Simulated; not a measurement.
# O6Tl6F2C2, r2SCAN: a self-consistent calculation at fixed positions

Program: an electronic-structure code (development build), plane waves with its own PAW datasets. The cell is a slab in vacuum. It was generated, and needn't be a real material.

## Input

Lengths are in Å, energies in eV and positions fractional. Keys for the starting density, mixing and convergence are left out.

```yaml
crystal:
  lattice:
    - [7.50593, 0.0, 0.0]
    - [3.723254, 6.523862, 0.0]
    - [0.0, 0.0, 21.62029889]
  atoms:
    - { symbol: O, position: [0.669466, 0.501699, 0.45774096] }
    - { symbol: O, position: [0.317425, 0.50319, 0.60061844] }
    - { symbol: O, position: [0.805936, 0.171902, 0.46105064] }
    - { symbol: O, position: [0.183574, 0.833218, 0.60426338] }
    - { symbol: O, position: [0.013615, 0.298854, 0.45752671] }
    - { symbol: O, position: [0.9632, 0.700242, 0.60404781] }
    - { symbol: Tl, position: [0.257792, 0.896344, 0.46275672] }
    - { symbol: Tl, position: [0.757484, 0.09072, 0.60295869] }
    - { symbol: Tl, position: [0.838126, 0.760576, 0.46384121] }
    - { symbol: Tl, position: [0.150657, 0.258848, 0.60685095] }
    - { symbol: F, position: [0.491054, 0.996038, 0.39314905] }
    - { symbol: F, position: [0.492625, 0.995078, 0.53602058] }
    - { symbol: C, position: [0.824753, 0.323368, 0.45877982] }
    - { symbol: C, position: [0.162451, 0.679864, 0.60054504] }
    - { symbol: Tl, position: [0.413555, 0.327823, 0.46119281] }
    - { symbol: Tl, position: [0.598474, 0.654772, 0.60535118] }
kpoints:
  mp_grid: { grid: [3, 3, 1], shift: [0.0, 0.5, 0.0] }
magnetization:
  spin_polarized: false
scf:
  occupations: { method: fermi_dirac }
  lower_state_search: "off"
hamiltonian:
  pseudopotentials: { kind: paw }
  xc: r2scan
efield:
  axis: 3
  dipole_correction: true
basis:
  ecutwfc: 500
```

## Result

- Free energy: -74283.8501 eV per cell, -4642.7406 eV per atom (its zero depends on the PAW datasets)
- Energy extrapolated to zero smearing: -74283.8486 eV per cell
- Valence electrons: 136
- k-points at the start of the run: 5
- Spin: not polarised

Electrons near each atom are the smooth valence density's integral over a sphere (radii in Å: O 0.95, Tl 1.40, F 0.96, C 1.06). The spheres may overlap, only waves up to 11 Å⁻¹ are summed, and the values aren't ionic charges.

| Atom | Electrons |
|---|---|
| O 1 | 5.96 |
| O 2 | 5.97 |
| O 3 | 6.06 |
| O 4 | 6.01 |
| O 5 | 5.86 |
| O 6 | 5.75 |
| Tl 7 | 11.11 |
| Tl 8 | 11.11 |
| Tl 9 | 11.10 |
| Tl 10 | 11.09 |
| F 11 | 6.63 |
| F 12 | 6.66 |
| C 13 | 6.17 |
| C 14 | 5.81 |
| Tl 15 | 11.12 |
| Tl 16 | 11.10 |

Long-wave Fourier components of the smooth valence density, as its integral over the cell times exp(-iG·r), in electrons:

| h k l | d, Å | Re | Im |
|---|---|---|---|
| 0 0 1 | 21.620 | -119 | 19.1 |
| 0 0 2 | 10.810 | 74.2 | -25.0 |
| 0 0 3 | 7.207 | -22.2 | 12.1 |
| 0 1 0 | 6.524 | 7.99 | 0.61 |
| 1 0 0 | 6.519 | -6.02 | 1.26 |
| 1 1 0 | 6.493 | -4.81 | -0.66 |
| 0 1 1 | 6.246 | -12.3 | -3.96 |
| 0 1 -1 | 6.246 | -1.99 | 4.53 |
| 1 0 1 | 6.241 | 8.99 | 3.64 |
| 1 0 -1 | 6.241 | 2.03 | -7.42 |
| 1 1 1 | 6.219 | 0.04 | 4.65 |
| 1 1 -1 | 6.219 | 7.77 | -2.69 |
| 0 1 2 | 5.585 | 13.7 | 3.20 |
| 0 1 -2 | 5.585 | -3.84 | -8.26 |

This state isn't known to be the ground state.
